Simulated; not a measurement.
# Sr2Ti2O6, PBE +U: a self-consistent calculation at fixed positions

Program: an electronic-structure code (development build), plane waves with its own PAW datasets. The cell matches entry 1512124 of the Crystallography Open Database, at 1.032 times its volume per atom.

## Input

Lengths are in Å, energies in eV and positions fractional. Keys for the starting density, mixing and convergence are left out.

```yaml
crystal:
  lattice:
    - [3.93984872, 0.0, 0.0]
    - [0.0, 7.87969744, 0.0]
    - [0.0, 0.0, 3.93984872]
  atoms:
    - { symbol: Sr, position: [0.5, 0.25, 0.5] }
    - { symbol: Sr, position: [0.5, 0.75, 0.5] }
    - { symbol: Ti, position: [0.0, 0.0, 0.0] }
    - { symbol: Ti, position: [0.0, 0.5, 0.0] }
    - { symbol: O, position: [0.5, 0.0, 0.0] }
    - { symbol: O, position: [0.5, 0.5, 0.0] }
    - { symbol: O, position: [0.0, 0.25, 0.0] }
    - { symbol: O, position: [0.0, 0.75, 0.0] }
    - { symbol: O, position: [0.0, 0.0, 0.5] }
    - { symbol: O, position: [0.0, 0.5, 0.5] }
kpoints:
  mp_grid: { grid: [5, 3, 5], shift: [0.5, 0.0, 0.5] }
magnetization:
  spin_polarized: true
scf:
  occupations: { method: cold, width: 0.011 }
hamiltonian:
  pseudopotentials: { kind: paw }
  xc: pbe
  hubbard:
    projectors: all-electron-ortho-atomic
    sites: [{ species: Ti, l: d, u_eff: 1.4 }]
basis:
  ecutwfc: 420
```

## Result

- Free energy: -15506.4912 eV per cell, -1550.6491 eV per atom (its zero depends on the PAW datasets)
- Energy extrapolated to zero smearing: -15506.4912 eV per cell
- Valence electrons: 80
- k-points at the start of the run: 12
- Spin: collinear, with every site's spin moment under 0.01 μB

Electrons near each atom are the smooth valence density's integral over a sphere (radii in Å: Sr 1.40, Ti 1.40, O 0.95). The spheres may overlap, only waves up to 11 Å⁻¹ are summed, and the values aren't ionic charges.

| Atom | Electrons |
|---|---|
| Sr 1 | 8.05 |
| Sr 2 | 8.05 |
| Ti 3 | 11.89 |
| Ti 4 | 11.89 |
| O 5 | 5.73 |
| O 6 | 5.73 |
| O 7 | 5.73 |
| O 8 | 5.73 |
| O 9 | 5.73 |
| O 10 | 5.73 |

Long-wave Fourier components of the smooth valence density, as its integral over the cell times exp(-iG·r), in electrons:

| h k l | d, Å | Re | Im |
|---|---|---|---|
| 0 0 1 | 3.940 | 15.2 | 0.00 |
| 0 2 0 | 3.940 | 15.2 | 0.00 |
| 1 0 0 | 3.940 | 15.2 | 0.00 |
| 0 2 1 | 2.786 | 13.3 | 0.00 |
| 0 2 -1 | 2.786 | 13.3 | 0.00 |
| 1 0 1 | 2.786 | 13.3 | 0.00 |
| 1 0 -1 | 2.786 | 13.3 | 0.00 |
| 1 2 0 | 2.786 | 13.3 | 0.00 |
| 1 -2 0 | 2.786 | 13.3 | 0.00 |
| 1 2 1 | 2.275 | -16.5 | 0.00 |
| 1 2 -1 | 2.275 | -16.5 | 0.00 |
| 1 -2 1 | 2.275 | -16.5 | 0.00 |
| 1 -2 -1 | 2.275 | -16.5 | 0.00 |
| 0 0 2 | 1.970 | 31.6 | 0.00 |

This state isn't known to be the ground state.
